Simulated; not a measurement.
# Cs2Cr2Cl6, r2SCAN +U: a self-consistent calculation at fixed positions

Program: an electronic-structure code (development build), plane waves with its own PAW datasets. The cell is disordered. It was generated, and needn't be a real material.

## Input

Lengths are in Å, energies in eV and positions fractional. Keys for the starting density, mixing and convergence are left out.

```yaml
crystal:
  lattice:
    - [7.0068, -0.423987, -0.758827]
    - [0.2252, 6.209154, -0.771424]
    - [0.102961, 0.25513, 7.423359]
  atoms:
    - { symbol: Cs, position: [0.151841, 0.286585, 0.936981] }
    - { symbol: Cs, position: [0.567982, 0.823105, 0.086528] }
    - { symbol: Cr, position: [0.938334, 0.413392, 0.492105] }
    - { symbol: Cr, position: [0.187666, 0.75821, 0.691157] }
    - { symbol: Cl, position: [0.47289, 0.930352, 0.543355] }
    - { symbol: Cl, position: [0.812872, 0.827771, 0.572297] }
    - { symbol: Cl, position: [0.601734, 0.238784, 0.413497] }
    - { symbol: Cl, position: [0.603372, 0.514854, 0.68146] }
    - { symbol: Cl, position: [0.75518, 0.343993, 0.146142] }
    - { symbol: Cl, position: [0.291135, 0.390102, 0.395376] }
kpoints:
  mp_grid: { grid: [3, 3, 3], shift: [0.5, 0.0, 0.5] }
magnetization:
  spin_polarized: false
scf:
  occupations: { method: cold, width: 0.0456 }
  lower_state_search: "off"
hamiltonian:
  pseudopotentials: { kind: paw }
  xc: r2scan
  hubbard:
    projectors: all-electron-ortho-atomic
    sites: [{ species: Cr, l: d, u_eff: 1.89 }]
basis:
  ecutwfc: 500
```

## Result

- Free energy: -24633.7051 eV per cell, -2463.3705 eV per atom (its zero depends on the PAW datasets)
- Energy extrapolated to zero smearing: -24633.7051 eV per cell
- Valence electrons: 88
- k-points at the start of the run: 14
- Spin: not polarised

Electrons near each atom are the smooth valence density's integral over a sphere (radii in Å: Cs 1.40, Cr 1.40, Cl 1.28). The spheres may overlap, only waves up to 11 Å⁻¹ are summed, and the values aren't ionic charges.

| Atom | Electrons |
|---|---|
| Cs 1 | 6.67 |
| Cs 2 | 6.68 |
| Cr 3 | 12.64 |
| Cr 4 | 12.68 |
| Cl 5 | 6.18 |
| Cl 6 | 6.17 |
| Cl 7 | 6.28 |
| Cl 8 | 6.22 |
| Cl 9 | 6.22 |
| Cl 10 | 6.22 |

Eigenvalues of the Hubbard occupation matrices (for one spin):

- Cr 3 3d: 0.06 0.13 0.20 0.98 0.99
- Cr 4 3d: 0.03 0.05 0.57 0.84 0.97

Long-wave Fourier components of the smooth valence density, as its integral over the cell times exp(-iG·r), in electrons:

| h k l | d, Å | Re | Im |
|---|---|---|---|
| 0 0 1 | 7.364 | -25.7 | 8.40 |
| 1 0 0 | 7.027 | -0.93 | 2.74 |
| 0 1 0 | 6.235 | -14.0 | -0.94 |
| 1 0 -1 | 5.350 | -15.2 | -9.12 |
| 0 1 -1 | 4.985 | 25.3 | -2.74 |
| 1 0 1 | 4.854 | 7.05 | 3.12 |
| 1 -1 0 | 4.709 | -17.3 | 1.69 |
| 1 1 0 | 4.620 | -4.05 | -7.16 |
| 0 1 1 | 4.561 | -10.9 | 0.41 |
| 1 1 -1 | 4.166 | 2.48 | -13.0 |
| 1 -1 1 | 3.973 | 17.7 | 5.66 |
| 1 -1 -1 | 3.962 | 7.07 | 6.14 |
| 1 1 1 | 3.702 | 2.45 | 3.24 |
| 0 0 2 | 3.682 | 12.9 | -11.9 |

This state isn't known to be the ground state.
